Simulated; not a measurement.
# C8Sc6Rh2, PBE: a self-consistent calculation at fixed positions

Program: an electronic-structure code (development build), plane waves with its own PAW datasets. The cell is a slab in vacuum. It was generated, and needn't be a real material.

## Input

Lengths are in Å, energies in eV and positions fractional. Keys for the starting density, mixing and convergence are left out.

```yaml
crystal:
  lattice:
    - [5.452412, 0.0, 0.0]
    - [2.636829, 5.961716, 0.0]
    - [0.0, 0.0, 12.560542]
  atoms:
    - { symbol: C, position: [0.304749, 0.261782, 0.031451] }
    - { symbol: C, position: [0.532837, 0.258208, 0.095923] }
    - { symbol: C, position: [0.776919, 0.747111, 0.096863] }
    - { symbol: C, position: [0.563577, 0.742053, 0.030625] }
    - { symbol: Sc, position: [0.523179, 0.381475, 0.273658] }
    - { symbol: Sc, position: [0.892027, 0.622438, 0.271511] }
    - { symbol: Sc, position: [0.01697, 0.022199, 0.375586] }
    - { symbol: Sc, position: [0.360517, 0.009733, 0.166595] }
    - { symbol: C, position: [0.225484, 0.747448, 0.232372] }
    - { symbol: C, position: [0.435883, 0.755235, 0.307985] }
    - { symbol: C, position: [0.171229, 0.269546, 0.306405] }
    - { symbol: C, position: [0.956017, 0.267052, 0.23815] }
    - { symbol: Rh, position: [0.53468, 0.994019, 0.372811] }
    - { symbol: Rh, position: [0.857563, 0.996801, 0.168692] }
    - { symbol: Sc, position: [0.235239, 0.621819, 0.072759] }
    - { symbol: Sc, position: [0.854013, 0.378105, 0.065678] }
kpoints:
  mp_grid: { grid: [4, 3, 1], shift: [0.5, 0.5, 0.0] }
magnetization:
  spin_polarized: false
scf:
  occupations: { method: fermi_dirac }
  lower_state_search: "off"
hamiltonian:
  pseudopotentials: { kind: paw }
  xc: pbe
basis:
  ecutwfc: 420
```

## Result

- Free energy: -27627.2720 eV per cell, -1726.7045 eV per atom (its zero depends on the PAW datasets)
- Energy extrapolated to zero smearing: -27627.1047 eV per cell
- Valence electrons: 132
- k-points at the start of the run: 6
- Spin: not polarised

Electrons near each atom are the smooth valence density's integral over a sphere (radii in Å: C 1.06, Sc 1.40, Rh 1.40). The spheres may overlap, only waves up to 11 Å⁻¹ are summed, and the values aren't ionic charges.

| Atom | Electrons |
|---|---|
| C 1 | 3.86 |
| C 2 | 4.10 |
| C 3 | 4.15 |
| C 4 | 3.90 |
| Sc 5 | 9.95 |
| Sc 6 | 10.00 |
| Sc 7 | 9.79 |
| Sc 8 | 10.13 |
| C 9 | 4.13 |
| C 10 | 4.05 |
| C 11 | 4.07 |
| C 12 | 4.22 |
| Rh 13 | 16.45 |
| Rh 14 | 16.81 |
| Sc 15 | 9.98 |
| Sc 16 | 9.91 |

Long-wave Fourier components of the smooth valence density, as its integral over the cell times exp(-iG·r), in electrons:

| h k l | d, Å | Re | Im |
|---|---|---|---|
| 0 0 1 | 12.560 | 22.6 | -93.6 |
| 0 0 2 | 6.280 | -22.4 | -11.7 |
| 0 1 0 | 5.962 | 20.1 | -0.76 |
| 0 1 1 | 5.386 | -15.4 | -17.5 |
| 0 1 -1 | 5.386 | -14.8 | 18.2 |
| 1 0 0 | 4.986 | -2.69 | 7.00 |
| 1 1 0 | 4.930 | -2.98 | 4.15 |
| 1 0 1 | 4.635 | 12.0 | 0.92 |
| 1 0 -1 | 4.635 | -1.02 | 0.47 |
| 1 1 1 | 4.589 | 10.6 | 2.43 |
| 1 1 -1 | 4.589 | 1.00 | 1.35 |
| 0 1 2 | 4.324 | -6.48 | 8.69 |
| 0 1 -2 | 4.324 | -8.48 | -9.48 |
| 0 0 3 | 4.187 | 12.3 | -15.6 |

This state isn't known to be the ground state.
